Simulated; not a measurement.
# CoScO3, a composed functional: a self-consistent calculation at fixed positions

Program: an electronic-structure code (development build), plane waves with its own PAW datasets. The cell is a known structure type with other elements put in, then strained and with its atoms displaced. It was generated, and needn't be a real material.

## Input

Lengths are in Å, energies in eV and positions fractional. Keys for the starting density, mixing and convergence are left out.

```yaml
crystal:
  lattice:
    - [3.511645, -0.00822, 0.023536]
    - [-0.00822, 3.568408, 0.053819]
    - [0.023536, 0.053819, 3.643188]
  atoms:
    - { symbol: Co, position: [0.492075, 0.508042, 0.475487] }
    - { symbol: Sc, position: [0.998686, 0.939127, 0.933768] }
    - { symbol: O, position: [0.529522, 0.483927, 0.023516] }
    - { symbol: O, position: [0.02794, 0.479067, 0.486447] }
    - { symbol: O, position: [0.522371, 0.974575, 0.519821] }
kpoints:
  mp_grid: { grid: [5, 5, 5], shift: [0.0, 0.0, 0.5] }
magnetization:
  spin_polarized: false
scf:
  occupations: { method: fermi_dirac }
  lower_state_search: "off"
hamiltonian:
  pseudopotentials: { kind: paw }
  xc: { exchange: { b88: 0.75, rpbe: 0.25 }, correlation: pbe }
basis:
  ecutwfc: 420
```

## Result

- Free energy: -8980.4029 eV per cell, -1796.0806 eV per atom (its zero depends on the PAW datasets)
- Energy extrapolated to zero smearing: -8980.3874 eV per cell
- Valence electrons: 46
- k-points at the start of the run: 63
- Spin: not polarised

Electrons near each atom are the smooth valence density's integral over a sphere (radii in Å: Co 1.39, Sc 1.40, O 0.95). The spheres may overlap, only waves up to 11 Å⁻¹ are summed, and the values aren't ionic charges.

| Atom | Electrons |
|---|---|
| Co 1 | 19.90 |
| Sc 2 | 9.42 |
| O 3 | 5.83 |
| O 4 | 5.89 |
| O 5 | 5.85 |

Long-wave Fourier components of the smooth valence density, as the integral over the cell of the density times exp(-iG·r), in electrons:

| h k l | d, Å | Re | Im |
|---|---|---|---|
| 0 0 1 | 3.642 | -11.8 | 0.37 |
| 0 1 0 | 3.567 | -11.8 | 3.00 |
| 1 0 0 | 3.511 | -11.1 | 0.16 |
| 0 1 1 | 2.587 | 11.1 | 6.10 |
| 1 0 1 | 2.545 | 12.2 | 5.21 |
| 1 0 -1 | 2.511 | 12.3 | -2.19 |
| 0 1 -1 | 2.511 | 12.7 | -4.41 |
| 1 -1 0 | 2.509 | 12.4 | 0.46 |
| 1 1 0 | 2.496 | 12.2 | 1.79 |
| 1 1 1 | 2.089 | 2.70 | 0.62 |
| 1 -1 -1 | 2.077 | 2.39 | -4.77 |
| 1 -1 1 | 2.055 | 3.55 | -5.67 |
| 1 1 -1 | 2.030 | 3.79 | 1.66 |
| 0 0 2 | 1.821 | 18.4 | 4.30 |

This state isn't known to be the ground state. Spin polarisation was switched off, and a magnetic state may lie much lower.
